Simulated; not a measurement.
# Li4In4S8, RPBE: a self-consistent calculation at fixed positions

Program: an electronic-structure code (development build), plane waves with its own PAW datasets. The cell is a slab in vacuum. It was generated, and needn't be a real material.

## Input

Lengths are in Å, energies in eV and positions fractional. Keys for the starting density, mixing and convergence are left out.

```yaml
crystal:
  lattice:
    - [6.506234, 0.0, 0.0]
    - [0.21893, -7.999561, 0.0]
    - [0.0, 0.0, 18.043771]
  atoms:
    - { symbol: Li, position: [0.601082, 0.315842, 0.30126] }
    - { symbol: Li, position: [0.586676, 0.085293, 0.122715] }
    - { symbol: Li, position: [0.090406, 0.545071, 0.233849] }
    - { symbol: Li, position: [0.070985, 0.866723, 0.05708] }
    - { symbol: In, position: [0.075317, 0.362332, 0.058517] }
    - { symbol: In, position: [0.082974, 0.068998, 0.240485] }
    - { symbol: In, position: [0.564062, 0.604208, 0.112811] }
    - { symbol: In, position: [0.583211, 0.792075, 0.295949] }
    - { symbol: S, position: [0.199305, 0.107165, 0.122956] }
    - { symbol: S, position: [0.22087, 0.309145, 0.29885] }
    - { symbol: S, position: [0.693174, 0.852341, 0.062802] }
    - { symbol: S, position: [0.708548, 0.580176, 0.238545] }
    - { symbol: S, position: [0.687942, 0.35547, 0.060526] }
    - { symbol: S, position: [0.694135, 0.078905, 0.233574] }
    - { symbol: S, position: [0.195855, 0.60206, 0.115904] }
    - { symbol: S, position: [0.213002, 0.803198, 0.295494] }
kpoints:
  mp_grid: { grid: [3, 3, 1], shift: [0.5, 0.5, 0.0] }
magnetization:
  spin_polarized: false
scf:
  occupations: { method: fermi_dirac, width: 0.0366 }
  lower_state_search: "off"
hamiltonian:
  pseudopotentials: { kind: paw }
  xc: rpbe
basis:
  ecutwfc: 420
```

## Result

- Free energy: -30500.2791 eV per cell, -1906.2674 eV per atom (its zero depends on the PAW datasets)
- Energy extrapolated to zero smearing: -30500.2783 eV per cell
- Valence electrons: 112
- k-points at the start of the run: 5
- Spin: not polarised

Electrons near each atom are the smooth valence density's integral over a sphere (radii in Å: Li 1.40, In 1.40, S 1.32). The spheres may overlap, only waves up to 11 Å⁻¹ are summed, and the values aren't ionic charges.

| Atom | Electrons |
|---|---|
| Li 1 | 2.70 |
| Li 2 | 3.19 |
| Li 3 | 2.96 |
| Li 4 | 2.65 |
| In 5 | 11.46 |
| In 6 | 11.67 |
| In 7 | 11.72 |
| In 8 | 11.64 |
| S 9 | 5.48 |
| S 10 | 5.34 |
| S 11 | 5.38 |
| S 12 | 5.60 |
| S 13 | 5.36 |
| S 14 | 5.36 |
| S 15 | 5.48 |
| S 16 | 5.34 |

Long-wave Fourier components of the smooth valence density, as its integral over the cell times exp(-iG·r), in electrons:

| h k l | d, Å | Re | Im |
|---|---|---|---|
| 0 0 1 | 18.044 | 40.0 | -82.0 |
| 0 0 2 | 9.022 | -25.4 | -32.8 |
| 0 1 0 | 8.000 | -2.98 | 3.48 |
| 0 1 1 | 7.313 | -5.44 | -7.64 |
| 0 1 -1 | 7.313 | -16.0 | -0.98 |
| 1 0 0 | 6.504 | -1.59 | -0.76 |
| 1 0 1 | 6.119 | 2.16 | 5.31 |
| 1 0 -1 | 6.119 | 5.55 | -1.17 |
| 0 0 3 | 6.015 | 9.16 | -2.40 |
| 0 1 2 | 5.986 | -18.3 | 3.18 |
| 0 1 -2 | 5.986 | -10.9 | -16.5 |
| 1 0 2 | 5.276 | 5.05 | -0.53 |
| 1 0 -2 | 5.276 | 2.74 | 4.67 |
| 1 1 0 | 5.115 | -5.25 | -22.0 |

This state isn't known to be the ground state.
